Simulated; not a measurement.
# SiC2H4, RPBE: a self-consistent calculation at fixed positions

Program: an electronic-structure code (development build), plane waves with its own PAW datasets. The system is an isolated atom, molecule or cluster in a periodic box.

## Input

Lengths are in Å, energies in eV and positions fractional. Keys for the starting density, mixing and convergence are left out.

```yaml
crystal:
  lattice:
    - [13.532317, 0.0, 0.0]
    - [0.0, 10.295891, 0.0]
    - [0.0, 0.0, 10.668687]
  atoms:
    - { symbol: Si, position: [0.578767411, 0.441666079, 0.573307622] }
    - { symbol: C, position: [0.472128178, 0.464276234, 0.537918665] }
    - { symbol: C, position: [0.358292408, 0.485243954, 0.495060201] }
    - { symbol: H, position: [0.681529974, 0.418578375, 0.596048019] }
    - { symbol: H, position: [0.342493032, 0.581421625, 0.512962234] }
    - { symbol: H, position: [0.353228292, 0.460034331, 0.403951981] }
    - { symbol: H, position: [0.318470026, 0.433208455, 0.56485507] }
kpoints:
  mp_grid: { grid: [1, 1, 1], shift: [0.0, 0.0, 0.0] }
magnetization:
  spin_polarized: false
scf:
  occupations: { method: fixed }
  lower_state_search: "off"
hamiltonian:
  pseudopotentials: { kind: paw }
  xc: rpbe
basis:
  ecutwfc: 420
```

## Result

- Free energy: -1202.6790 eV per cell, -171.8113 eV per atom (its zero depends on the PAW datasets)
- Valence electrons: 16
- k-points at the start of the run: 1
- Spin: not polarised

Electrons near each atom are the smooth valence density's integral over a sphere (radii in Å: Si 1.40, C 1.06, H 0.66). The spheres may overlap, only waves up to 11 Å⁻¹ are summed, and the values aren't ionic charges.

| Atom | Electrons |
|---|---|
| Si 1 | 4.28 |
| C 2 | 3.99 |
| C 3 | 4.66 |
| H 4 | 0.70 |
| H 5 | 0.96 |
| H 6 | 0.98 |
| H 7 | 0.91 |

Long-wave Fourier components of the smooth valence density, as its integral over the cell times exp(-iG·r), in electrons:

| h k l | d, Å | Re | Im |
|---|---|---|---|
| 1 0 0 | 13.532 | -11.6 | -3.59 |
| 0 0 1 | 10.669 | -14.2 | 2.82 |
| 0 1 0 | 10.296 | -14.3 | -3.09 |
| 1 0 1 | 8.378 | 9.28 | 1.40 |
| 1 0 -1 | 8.378 | 11.4 | 5.87 |
| 1 1 0 | 8.194 | 10.8 | 5.86 |
| 1 -1 0 | 8.194 | 10.1 | 1.18 |
| 0 1 1 | 7.409 | 13.7 | 0.22 |
| 0 1 -1 | 7.409 | 11.9 | 5.01 |
| 2 0 0 | 6.766 | 2.87 | 3.96 |
| 1 1 1 | 6.498 | -9.32 | -3.21 |
| 1 1 -1 | 6.498 | -9.83 | -7.84 |
| 1 -1 1 | 6.498 | -7.47 | 0.00 |
| 1 -1 -1 | 6.498 | -10.6 | -3.04 |

This state isn't known to be the ground state.
